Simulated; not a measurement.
# Ir2Ga2, LDA +U: a self-consistent calculation at fixed positions

Program: an electronic-structure code (development build), plane waves with its own PAW datasets. The cell matches entry 1523837 of the Crystallography Open Database, at 1.018 times its volume per atom.

## Input

Lengths are in Å, energies in eV and positions fractional. Keys for the starting density, mixing and convergence are left out.

```yaml
crystal:
  lattice:
    - [6.044026, 0.0, 0.0]
    - [0.0, 3.022013, 0.0]
    - [0.0, 0.0, 3.022013]
  atoms:
    - { symbol: Ir, position: [0.25, 0.5, 0.5] }
    - { symbol: Ir, position: [0.75, 0.5, 0.5] }
    - { symbol: Ga, position: [0.0, 0.0, 0.0] }
    - { symbol: Ga, position: [0.5, 0.0, 0.0] }
kpoints:
  mp_grid: { grid: [3, 6, 6], shift: [0.0, 0.5, 0.5] }
magnetization:
  spin_polarized: true
  magnetic_field: 304.76
scf:
  occupations: { method: fermi_dirac }
hamiltonian:
  pseudopotentials: { kind: paw }
  xc: lda
  hubbard:
    projectors: all-electron-ortho-atomic
    sites: [{ species: Ir, l: d, u: 2.32, j: 0.96 }]
basis:
  ecutwfc: 420
```

## Result

- Free energy: -30740.3207 eV per cell, -7685.0802 eV per atom (its zero depends on the PAW datasets)
- Energy extrapolated to zero smearing: -30740.2942 eV per cell
- Valence electrons: 60
- k-points at the start of the run: 12
- Spin: collinear
- Total spin moment of the cell: about 0.1 μB

Electrons near each atom are the smooth valence density's integral over a sphere (radii in Å: Ir 1.40, Ga 1.40). The spheres may overlap, only waves up to 11 Å⁻¹ are summed, and the values aren't ionic charges. The spin moments are the program's own, from other spheres that don't overlap.

| Atom | Electrons | Spin moment, μB |
|---|---|---|
| Ir 1 | 16.26 | 0.02 |
| Ir 2 | 16.26 | 0.02 |
| Ga 3 | 12.52 | 0.00 |
| Ga 4 | 12.52 | 0.00 |

Long-wave Fourier components of the smooth valence density, as its integral over the cell times exp(-iG·r), in electrons:

| h k l | d, Å | Re | Im |
|---|---|---|---|
| 0 0 1 | 3.022 | -1.90 | 0.00 |
| 0 1 0 | 3.022 | -1.90 | 0.00 |
| 2 0 0 | 3.022 | -1.94 | 0.00 |
| 0 1 1 | 2.137 | 27.3 | 0.00 |
| 0 1 -1 | 2.137 | 27.3 | 0.00 |
| 2 0 1 | 2.137 | 27.3 | 0.00 |
| 2 0 -1 | 2.137 | 27.3 | 0.00 |
| 2 1 0 | 2.137 | 27.3 | 0.00 |
| 2 -1 0 | 2.137 | 27.3 | 0.00 |
| 2 1 1 | 1.745 | 3.79 | 0.00 |
| 2 1 -1 | 1.745 | 3.79 | 0.00 |
| 2 -1 1 | 1.745 | 3.79 | 0.00 |
| 2 -1 -1 | 1.745 | 3.79 | 0.00 |
| 0 0 2 | 1.511 | 16.7 | 0.00 |

This state isn't known to be the ground state.
